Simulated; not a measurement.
# B2Na2Tb, PBE: a self-consistent calculation at fixed positions

Program: an electronic-structure code (development build), plane waves with its own PAW datasets. The cell is disordered. It was generated, and needn't be a real material.

## Input

Lengths are in Å, energies in eV and positions fractional. Keys for the starting density, mixing and convergence are left out.

```yaml
crystal:
  lattice:
    - [4.033888, -0.10489, 0.458576]
    - [0.119735, 4.50749, 0.140479]
    - [-0.947847, -0.361209, 4.450591]
  atoms:
    - { symbol: B, position: [0.391437, 0.029182, 0.273433] }
    - { symbol: B, position: [0.388813, 0.438767, 0.300895] }
    - { symbol: Na, position: [0.91789, 0.227051, 0.990629] }
    - { symbol: Na, position: [0.45251, 0.685788, 0.876558] }
    - { symbol: Tb, position: [0.907651, 0.753231, 0.415094] }
kpoints:
  mp_grid: { grid: [5, 4, 4], shift: [0.0, 0.5, 0.0] }
magnetization:
  spin_polarized: false
scf:
  occupations: { method: fermi_dirac }
  lower_state_search: "off"
hamiltonian:
  pseudopotentials: { kind: paw }
  xc: pbe
basis:
  ecutwfc: 420
```

## Result

- Free energy: -13218.9893 eV per cell, -2643.7979 eV per atom (its zero depends on the PAW datasets)
- Energy extrapolated to zero smearing: -13218.6001 eV per cell
- Valence electrons: 43
- k-points at the start of the run: 40
- Spin: not polarised

Electrons near each atom are the smooth valence density's integral over a sphere (radii in Å: B 1.15, Na 1.40, Tb 1.40). The spheres may overlap, only waves up to 11 Å⁻¹ are summed, and the values aren't ionic charges.

| Atom | Electrons |
|---|---|
| B 1 | 2.64 |
| B 2 | 2.64 |
| Na 3 | 8.57 |
| Na 4 | 8.66 |
| Tb 5 | 17.12 |

Long-wave Fourier components of the smooth valence density, as its integral over the cell times exp(-iG·r), in electrons:

| h k l | d, Å | Re | Im |
|---|---|---|---|
| 0 0 1 | 4.538 | -0.72 | -6.17 |
| 0 1 0 | 4.505 | -1.49 | 13.1 |
| 1 0 0 | 4.043 | 7.92 | 6.54 |
| 0 1 -1 | 3.287 | -2.40 | -10.7 |
| 1 0 -1 | 3.171 | -9.60 | 3.80 |
| 0 1 1 | 3.114 | 0.55 | -14.4 |
| 1 -1 0 | 3.010 | 5.28 | 2.59 |
| 1 1 0 | 3.007 | 1.62 | 0.11 |
| 1 0 1 | 2.887 | -3.68 | -10.1 |
| 1 1 -1 | 2.639 | 3.01 | -22.5 |
| 1 -1 -1 | 2.549 | 2.33 | 20.1 |
| 1 -1 1 | 2.470 | -15.7 | 14.2 |
| 1 1 1 | 2.393 | 18.6 | -9.27 |
| 0 0 2 | 2.269 | 9.07 | 15.0 |

This state isn't known to be the ground state.
